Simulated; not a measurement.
# Rh3B2, PBE with spin-orbit coupling: a self-consistent calculation at fixed positions

Program: an electronic-structure code (development build), plane waves with its own PAW datasets. The cell is a crystal's, with a point defect. It was generated, and needn't be a real material.

## Input

Lengths are in Å, energies in eV and positions fractional. Keys for the starting density, mixing and convergence are left out.

```yaml
crystal:
  lattice:
    - [5.634501, -0.029804, -0.002324]
    - [-2.843061, 4.925752, -0.009115]
    - [-0.001185, -0.006049, 2.875833]
  atoms:
    - { symbol: Rh, position: [0.539002, 0.01178, 0.487155] }
    - { symbol: Rh, position: [0.508166, 0.494674, 0.506119] }
    - { symbol: Rh, position: [0.994536, 0.515731, 0.54736] }
    - { symbol: B, position: [0.313794, 0.660555, 0.956317] }
    - { symbol: B, position: [0.684209, 0.368886, 0.009936] }
kpoints:
  mp_grid: { grid: [4, 4, 6], shift: [0.0, 0.5, 0.5] }
magnetization:
  noncollinear: true
  spin_orbit: true
scf:
  occupations: { method: fermi_dirac }
hamiltonian:
  pseudopotentials: { kind: paw_fr }
  xc: pbe
basis:
  ecutwfc: 420
```

## Result

- Free energy: -19525.1044 eV per cell, -3905.0209 eV per atom (its zero depends on the PAW datasets)
- Energy extrapolated to zero smearing: -19525.0239 eV per cell
- Valence electrons: 57
- k-points at the start of the run: 48
- Spin: spinor wavefunctions, with every site's spin moment under 0.01 μB

Electrons near each atom are the smooth valence density's integral over a sphere (radii in Å: Rh 1.40, B 1.15). The spheres may overlap, only waves up to 11 Å⁻¹ are summed, and the values aren't ionic charges.

| Atom | Electrons |
|---|---|
| Rh 1 | 16.26 |
| Rh 2 | 16.47 |
| Rh 3 | 16.65 |
| B 4 | 3.03 |
| B 5 | 3.26 |

Long-wave Fourier components of the smooth valence density, as its integral over the cell times exp(-iG·r), in electrons:

| h k l | d, Å | Re | Im |
|---|---|---|---|
| 0 1 0 | 4.911 | -16.6 | 0.11 |
| 1 -1 0 | 4.910 | -15.9 | -0.92 |
| 1 0 0 | 4.865 | -15.3 | 4.60 |
| 0 0 1 | 2.876 | -27.8 | 2.92 |
| 1 -2 0 | 2.844 | -7.98 | 4.97 |
| 1 1 0 | 2.818 | -7.29 | 3.35 |
| 2 -1 0 | 2.817 | -8.36 | -4.05 |
| 0 1 -1 | 2.486 | 7.96 | 3.98 |
| 1 -1 1 | 2.483 | 7.66 | -1.46 |
| 1 -1 -1 | 2.480 | 7.22 | 1.94 |
| 1 0 -1 | 2.479 | 7.91 | -5.74 |
| 0 1 1 | 2.477 | 6.79 | -3.61 |
| 1 0 1 | 2.473 | 8.62 | 0.03 |
| 0 2 0 | 2.455 | 25.5 | -2.30 |

This state isn't known to be the ground state.
